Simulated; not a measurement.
# Zr2O4, r2SCAN: a self-consistent calculation at fixed positions

Program: an electronic-structure code (development build), plane waves with its own PAW datasets. The cell matches entry 2300612 of the Crystallography Open Database, at 1.024 times its volume per atom.

## Input

Lengths are in Å, energies in eV and positions fractional. Keys for the starting density, mixing and convergence are left out.

```yaml
crystal:
  lattice:
    - [3.62486244, 0.0, 0.0]
    - [0.0, 3.62486244, 0.0]
    - [0.0, 0.0, 5.21840684]
  atoms:
    - { symbol: Zr, position: [0.0, 0.0, 0.0] }
    - { symbol: Zr, position: [0.5, 0.5, 0.5] }
    - { symbol: O, position: [0.0, 0.5, 0.203] }
    - { symbol: O, position: [0.0, 0.5, 0.703] }
    - { symbol: O, position: [0.5, 0.0, 0.297] }
    - { symbol: O, position: [0.5, 0.0, 0.797] }
kpoints:
  mp_grid: { grid: [5, 5, 4], shift: [0.5, 0.5, 0.5] }
magnetization:
  spin_polarized: false
scf:
  occupations: { method: fermi_dirac, width: 0.0155 }
  lower_state_search: "off"
hamiltonian:
  pseudopotentials: { kind: paw }
  xc: r2scan
basis:
  ecutwfc: 500
```

## Result

- Free energy: -10676.2714 eV per cell, -1779.3786 eV per atom (its zero depends on the PAW datasets)
- Energy extrapolated to zero smearing: -10676.2714 eV per cell
- Valence electrons: 48
- k-points at the start of the run: 12
- Spin: not polarised

Electrons near each atom are the smooth valence density's integral over a sphere (radii in Å: Zr 1.40, O 0.95). The spheres may overlap, only waves up to 11 Å⁻¹ are summed, and the values aren't ionic charges.

| Atom | Electrons |
|---|---|
| Zr 1 | 10.14 |
| Zr 2 | 10.14 |
| O 3 | 5.82 |
| O 4 | 5.82 |
| O 5 | 5.82 |
| O 6 | 5.82 |

Long-wave Fourier components of the smooth valence density, as its integral over the cell times exp(-iG·r), in electrons:

| h k l | d, Å | Re | Im |
|---|---|---|---|
| 0 1 1 | 2.977 | 11.5 | 0.00 |
| 0 1 -1 | 2.977 | 11.5 | 0.00 |
| 1 0 1 | 2.977 | 11.5 | 0.00 |
| 1 0 -1 | 2.977 | 11.5 | 0.00 |
| 0 0 2 | 2.609 | -3.86 | 0.00 |
| 1 1 0 | 2.563 | -6.75 | 0.00 |
| 1 -1 0 | 2.563 | -6.75 | 0.00 |
| 0 1 2 | 2.118 | 0.00 | 7.46 |
| 0 1 -2 | 2.118 | 0.00 | -7.46 |
| 1 0 2 | 2.118 | 0.00 | -7.46 |
| 1 0 -2 | 2.118 | 0.00 | 7.46 |
| 1 1 2 | 1.829 | 14.1 | 0.00 |
| 1 1 -2 | 1.829 | 14.1 | 0.00 |
| 1 -1 2 | 1.829 | 14.1 | 0.00 |

This state isn't known to be the ground state.
